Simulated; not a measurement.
# Lu2B4Co6, r2SCAN: a self-consistent calculation at fixed positions

Program: an electronic-structure code (development build), plane waves with its own PAW datasets. The cell is strained, with displaced atoms. It was generated, and needn't be a real material.

## Input

Lengths are in Å, energies in eV and positions fractional. Keys for the starting density, mixing and convergence are left out.

```yaml
crystal:
  lattice:
    - [4.978339, -0.099071, -0.015772]
    - [-2.58462, 4.305227, 2.889295]
    - [2.565314, -4.433401, 3.054893]
  atoms:
    - { symbol: Lu, position: [0.993104, 0.00462, 0.016125] }
    - { symbol: Lu, position: [0.000629, 0.486088, 0.485919] }
    - { symbol: B, position: [0.348392, 0.852647, 0.178736] }
    - { symbol: B, position: [0.33968, 0.338275, 0.670976] }
    - { symbol: B, position: [0.660241, 0.657294, 0.328191] }
    - { symbol: B, position: [0.666305, 0.148448, 0.828024] }
    - { symbol: Co, position: [0.500809, 0.257554, 0.254474] }
    - { symbol: Co, position: [0.483676, 0.743445, 0.7448] }
    - { symbol: Co, position: [0.507257, 0.50256, 0.996932] }
    - { symbol: Co, position: [0.49537, 0.996885, 0.516227] }
    - { symbol: Co, position: [0.972414, 0.499223, 0.013226] }
    - { symbol: Co, position: [0.007638, 0.998028, 0.494379] }
kpoints:
  mp_grid: { grid: [4, 4, 4], shift: [0.5, 0.5, 0.5] }
magnetization:
  spin_polarized: false
scf:
  occupations: { method: fermi_dirac }
  lower_state_search: "off"
hamiltonian:
  pseudopotentials: { kind: paw }
  xc: r2scan
basis:
  ecutwfc: 500
```

## Result

- Free energy: -60907.5115 eV per cell, -5075.6260 eV per atom (its zero depends on the PAW datasets)
- Energy extrapolated to zero smearing: -60907.3979 eV per cell
- Valence electrons: 164
- k-points at the start of the run: 32
- Spin: not polarised

Electrons near each atom are the smooth valence density's integral over a sphere (radii in Å: Lu 1.40, B 1.15, Co 1.39). The spheres may overlap, only waves up to 11 Å⁻¹ are summed, and the values aren't ionic charges.

| Atom | Electrons |
|---|---|
| Lu 1 | 23.02 |
| Lu 2 | 23.03 |
| B 3 | 3.04 |
| B 4 | 3.05 |
| B 5 | 3.21 |
| B 6 | 3.12 |
| Co 7 | 17.60 |
| Co 8 | 17.50 |
| Co 9 | 17.39 |
| Co 10 | 17.48 |
| Co 11 | 17.48 |
| Co 12 | 17.50 |

Long-wave Fourier components of the smooth valence density, as its integral over the cell times exp(-iG·r), in electrons:

| h k l | d, Å | Re | Im |
|---|---|---|---|
| 0 0 1 | 4.993 | -1.02 | -4.07 |
| 0 1 0 | 4.798 | -0.99 | -1.85 |
| 1 -1 1 | 4.387 | 7.64 | -4.49 |
| 0 1 -1 | 4.314 | 7.92 | -0.97 |
| 1 0 0 | 4.237 | 7.01 | 1.55 |
| 1 -1 0 | 3.829 | -0.05 | -0.49 |
| 1 0 1 | 3.800 | 2.34 | -1.59 |
| 0 1 1 | 2.970 | -36.2 | 2.17 |
| 1 -1 2 | 2.937 | 1.88 | -1.00 |
| 1 -2 1 | 2.868 | -0.21 | 1.47 |
| 1 0 -1 | 2.859 | -1.10 | 10.5 |
| 1 1 0 | 2.773 | 2.43 | -5.03 |
| 0 1 -2 | 2.633 | -0.69 | 4.62 |
| 0 2 -1 | 2.546 | -1.21 | -1.63 |

This state isn't known to be the ground state.
